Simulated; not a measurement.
# OsZr, a composed functional: a self-consistent calculation at fixed positions

Program: an electronic-structure code (development build), plane waves with its own PAW datasets. The cell is a known structure type with other elements put in, at an estimated volume. It was generated, and needn't be a real material.

## Input

Lengths are in Å, energies in eV and positions fractional. Keys for the starting density, mixing and convergence are left out.

```yaml
crystal:
  lattice:
    - [3.166823, 0.0, 0.0]
    - [0.0, 3.166823, 0.0]
    - [0.0, 0.0, 3.166823]
  atoms:
    - { symbol: Os, position: [0.5, 0.5, 0.5] }
    - { symbol: Zr, position: [0.0, 0.0, 0.0] }
kpoints:
  mp_grid: { grid: [6, 6, 6], shift: [0.0, 0.0, 0.0] }
magnetization:
  spin_polarized: false
scf:
  occupations: { method: fermi_dirac, width: 0.0793 }
  lower_state_search: "off"
hamiltonian:
  pseudopotentials: { kind: paw }
  xc: { exchange: { b88: 0.5, rpbe: 0.5 }, correlation: pbe }
basis:
  ecutwfc: 420
```

## Result

- Free energy: -15605.5721 eV per cell, -7802.7861 eV per atom (its zero depends on the PAW datasets)
- Energy extrapolated to zero smearing: -15605.5639 eV per cell
- Valence electrons: 28
- k-points at the start of the run: 20
- Spin: not polarised

Electrons near each atom are the smooth valence density's integral over a sphere (radii in Å: Os 1.40, Zr 1.40). The spheres may overlap, only waves up to 11 Å⁻¹ are summed, and the values aren't ionic charges.

| Atom | Electrons |
|---|---|
| Os 1 | 15.10 |
| Zr 2 | 10.53 |

Long-wave Fourier components of the smooth valence density, as its integral over the cell times exp(-iG·r), in electrons:

| h k l | d, Å | Re | Im |
|---|---|---|---|
| 0 0 1 | 3.167 | -3.26 | 0.00 |
| 0 1 0 | 3.167 | -3.26 | 0.00 |
| 1 0 0 | 3.167 | -3.26 | 0.00 |
| 0 1 1 | 2.239 | 10.1 | 0.00 |
| 0 1 -1 | 2.239 | 10.1 | 0.00 |
| 1 0 1 | 2.239 | 10.1 | 0.00 |
| 1 0 -1 | 2.239 | 10.1 | 0.00 |
| 1 1 0 | 2.239 | 10.1 | 0.00 |
| 1 -1 0 | 2.239 | 10.1 | 0.00 |
| 1 1 1 | 1.828 | -1.62 | 0.00 |
| 1 1 -1 | 1.828 | -1.62 | 0.00 |
| 1 -1 1 | 1.828 | -1.62 | 0.00 |
| 1 -1 -1 | 1.828 | -1.62 | 0.00 |
| 0 0 2 | 1.583 | 4.63 | 0.00 |

This state isn't known to be the ground state.
